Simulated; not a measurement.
# O4C4H2Li2, a composed functional: a self-consistent calculation at fixed positions

Program: an electronic-structure code (development build), plane waves with its own PAW datasets. The cell is a slab in vacuum. It was generated, and needn't be a real material.

## Input

Lengths are in Å, energies in eV and positions fractional. Keys for the starting density, mixing and convergence are left out.

```yaml
crystal:
  lattice:
    - [5.079364, 0.0, 0.0]
    - [0.661724, -3.332807, 0.0]
    - [0.0, 0.0, 18.075208]
  atoms:
    - { symbol: O, position: [0.011011, 0.908267, 0.236386] }
    - { symbol: O, position: [0.220283, 0.082449, 0.051548] }
    - { symbol: O, position: [0.424529, 0.613548, 0.199105] }
    - { symbol: O, position: [0.789529, 0.444929, 0.075764] }
    - { symbol: C, position: [0.25858, 0.814304, 0.242589] }
    - { symbol: C, position: [0.945688, 0.206313, 0.040152] }
    - { symbol: C, position: [0.369139, 0.902478, 0.315383] }
    - { symbol: C, position: [0.190914, 0.084885, 0.373653] }
    - { symbol: H, position: [0.538283, 0.914576, 0.324736] }
    - { symbol: H, position: [0.958803, 0.136622, 0.366324] }
    - { symbol: Li, position: [0.828208, 0.467932, 0.196823] }
    - { symbol: Li, position: [0.36742, 0.535196, 0.090023] }
kpoints:
  mp_grid: { grid: [4, 5, 1], shift: [0.5, 0.0, 0.0] }
magnetization:
  spin_polarized: false
scf:
  occupations: { method: fermi_dirac }
  lower_state_search: "off"
hamiltonian:
  pseudopotentials: { kind: paw }
  xc: { exchange: { slater: 0.26, rpbe: 0.74 }, correlation: pbesol }
basis:
  ecutwfc: 420
```

## Result

- Free energy: -3691.9409 eV per cell, -307.6617 eV per atom (its zero depends on the PAW datasets)
- Energy extrapolated to zero smearing: -3691.8299 eV per cell
- Valence electrons: 48
- k-points at the start of the run: 10
- Spin: not polarised

Electrons near each atom are the smooth valence density's integral over a sphere (radii in Å: O 0.95, C 1.06, H 0.66, Li 1.40). The spheres may overlap, only waves up to 11 Å⁻¹ are summed, and the values aren't ionic charges.

| Atom | Electrons |
|---|---|
| O 1 | 6.01 |
| O 2 | 5.74 |
| O 3 | 5.99 |
| O 4 | 5.98 |
| C 5 | 5.76 |
| C 6 | 4.96 |
| C 7 | 4.70 |
| C 8 | 3.82 |
| H 9 | 1.18 |
| H 10 | 0.77 |
| Li 11 | 3.01 |
| Li 12 | 3.24 |

Long-wave Fourier components of the smooth valence density, as its integral over the cell times exp(-iG·r), in electrons:

| h k l | d, Å | Re | Im |
|---|---|---|---|
| 0 0 1 | 18.075 | 15.3 | -33.4 |
| 0 0 2 | 9.038 | -7.06 | -10.8 |
| 0 0 3 | 6.025 | 4.86 | -3.15 |
| 1 0 0 | 4.982 | 4.03 | -9.83 |
| 1 0 1 | 4.803 | -5.05 | 0.60 |
| 1 0 -1 | 4.803 | 10.6 | 2.80 |
| 0 0 4 | 4.519 | 5.51 | -8.80 |
| 1 0 2 | 4.363 | 6.57 | 3.34 |
| 1 0 -2 | 4.363 | -0.71 | 4.59 |
| 1 0 3 | 3.840 | 4.88 | -5.52 |
| 1 0 -3 | 3.840 | 1.07 | -2.66 |
| 0 0 5 | 3.615 | 3.81 | -13.4 |
| 1 0 4 | 3.347 | 2.49 | -3.92 |
| 1 0 -4 | 3.347 | 5.55 | 0.23 |

This state isn't known to be the ground state.
